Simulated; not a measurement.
# Br6Cs2Lu, a composed functional: a self-consistent calculation at fixed positions

Program: an electronic-structure code (development build), plane waves with its own PAW datasets. The cell is a known structure type with other elements put in, at an estimated volume. It was generated, and needn't be a real material.

## Input

Lengths are in Å, energies in eV and positions fractional. Keys for the starting density, mixing and convergence are left out.

```yaml
crystal:
  lattice:
    - [0.0, 5.482306, 5.482306]
    - [5.482306, 0.0, 5.482306]
    - [5.482306, 5.482306, 0.0]
  atoms:
    - { symbol: Br, position: [0.75, 0.25, 0.25] }
    - { symbol: Br, position: [0.25, 0.75, 0.25] }
    - { symbol: Br, position: [0.25, 0.75, 0.75] }
    - { symbol: Br, position: [0.75, 0.25, 0.75] }
    - { symbol: Br, position: [0.25, 0.25, 0.75] }
    - { symbol: Br, position: [0.75, 0.75, 0.25] }
    - { symbol: Cs, position: [0.25, 0.25, 0.25] }
    - { symbol: Cs, position: [0.75, 0.75, 0.75] }
    - { symbol: Lu, position: [0.0, 0.0, 0.0] }
kpoints:
  mp_grid: { grid: [3, 3, 3], shift: [0.0, 0.0, 0.0] }
magnetization:
  spin_polarized: false
scf:
  occupations: { method: fermi_dirac, width: 0.0107 }
  lower_state_search: "off"
hamiltonian:
  pseudopotentials: { kind: paw }
  xc:
    exchange: { pbe: { weight: 1.0, kappa: 0.732, mu: 0.1041 } }
    correlation: lda
basis:
  ecutwfc: 420
```

## Result

- Free energy: -42449.9451 eV per cell, -4716.6606 eV per atom (its zero depends on the PAW datasets)
- Energy extrapolated to zero smearing: -42449.9429 eV per cell
- Valence electrons: 85
- k-points at the start of the run: 4
- Spin: not polarised

Electrons near each atom are the smooth valence density's integral over a sphere (radii in Å: Br 1.40, Cs 1.40, Lu 1.40). The spheres may overlap, only waves up to 11 Å⁻¹ are summed, and the values aren't ionic charges.

| Atom | Electrons |
|---|---|
| Br 1 | 6.06 |
| Br 2 | 6.06 |
| Br 3 | 6.06 |
| Br 4 | 6.06 |
| Br 5 | 6.06 |
| Br 6 | 6.06 |
| Cs 7 | 6.68 |
| Cs 8 | 6.68 |
| Lu 9 | 22.85 |

Long-wave Fourier components of the smooth valence density, as its integral over the cell times exp(-iG·r), in electrons:

| h k l | d, Å | Re | Im |
|---|---|---|---|
| 0 0 1 | 6.330 | 22.4 | 0.00 |
| 0 1 0 | 6.330 | 22.4 | 0.00 |
| 1 0 0 | 6.330 | 22.4 | 0.00 |
| 1 1 1 | 6.330 | 22.4 | 0.00 |
| 0 1 1 | 5.482 | 20.2 | 0.00 |
| 1 0 1 | 5.482 | 20.2 | 0.00 |
| 1 1 0 | 5.482 | 20.2 | 0.00 |
| 0 1 -1 | 3.877 | 20.0 | 0.00 |
| 1 0 -1 | 3.877 | 20.0 | 0.00 |
| 1 1 2 | 3.877 | 20.0 | 0.00 |
| 1 2 1 | 3.877 | 20.0 | 0.00 |
| 1 -1 0 | 3.877 | 20.0 | 0.00 |
| 2 1 1 | 3.877 | 20.0 | 0.00 |
| 0 1 2 | 3.306 | 18.0 | 0.00 |

This state isn't known to be the ground state.
